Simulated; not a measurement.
# Pb2Se2, a composed functional: a self-consistent calculation at fixed positions

Program: an electronic-structure code (development build), plane waves with its own PAW datasets. The cell is a known structure type with other elements put in, at an estimated volume. It was generated, and needn't be a real material.

## Input

Lengths are in Å, energies in eV and positions fractional. Keys for the starting density, mixing and convergence are left out.

```yaml
crystal:
  lattice:
    - [4.235735, 0.0, 0.0]
    - [-2.117868, 3.668258, 0.0]
    - [0.0, 0.0, 6.920834]
  atoms:
    - { symbol: Pb, position: [0.0, 0.0, 0.0] }
    - { symbol: Pb, position: [0.0, 0.0, 0.5] }
    - { symbol: Se, position: [0.33333, 0.66667, 0.25] }
    - { symbol: Se, position: [0.66666, 0.33333, 0.75] }
kpoints:
  mp_grid: { grid: [5, 5, 3], shift: [0.0, 0.0, 0.5] }
magnetization:
  spin_polarized: false
scf:
  occupations: { method: fermi_dirac }
  lower_state_search: "off"
hamiltonian:
  pseudopotentials: { kind: paw }
  xc: { exchange: slater, correlation: pbe }
basis:
  ecutwfc: 420
```

## Result

- Free energy: -33702.7385 eV per cell, -8425.6846 eV per atom (its zero depends on the PAW datasets)
- Energy extrapolated to zero smearing: -33702.7320 eV per cell
- Valence electrons: 60
- k-points at the start of the run: 10
- Spin: not polarised

Electrons near each atom are the smooth valence density's integral over a sphere (radii in Å: Pb 1.40, Se 1.40). The spheres may overlap, only waves up to 11 Å⁻¹ are summed, and the values aren't ionic charges.

| Atom | Electrons |
|---|---|
| Pb 1 | 11.93 |
| Pb 2 | 11.93 |
| Se 3 | 14.95 |
| Se 4 | 14.95 |

Long-wave Fourier components of the smooth valence density, as its integral over the cell times exp(-iG·r), in electrons:

| h k l | d, Å | Re | Im |
|---|---|---|---|
| 1 -1 0 | 3.668 | 5.59 | 0.00 |
| 0 1 0 | 3.668 | 5.59 | 0.00 |
| 1 0 0 | 3.668 | 5.59 | 0.00 |
| 0 0 2 | 3.460 | -6.73 | 0.00 |
| 0 1 1 | 3.241 | 19.7 | 0.00 |
| 0 1 -1 | 3.241 | -19.7 | 0.00 |
| 1 0 1 | 3.241 | -19.7 | 0.00 |
| 1 0 -1 | 3.241 | 19.7 | 0.00 |
| 1 -1 1 | 3.241 | 19.7 | 0.00 |
| 1 -1 -1 | 3.241 | -19.7 | 0.00 |
| 0 1 2 | 2.517 | 21.7 | 0.00 |
| 0 1 -2 | 2.517 | 21.7 | 0.00 |
| 1 0 2 | 2.517 | 21.7 | 0.00 |
| 1 0 -2 | 2.517 | 21.7 | 0.00 |

This state isn't known to be the ground state.
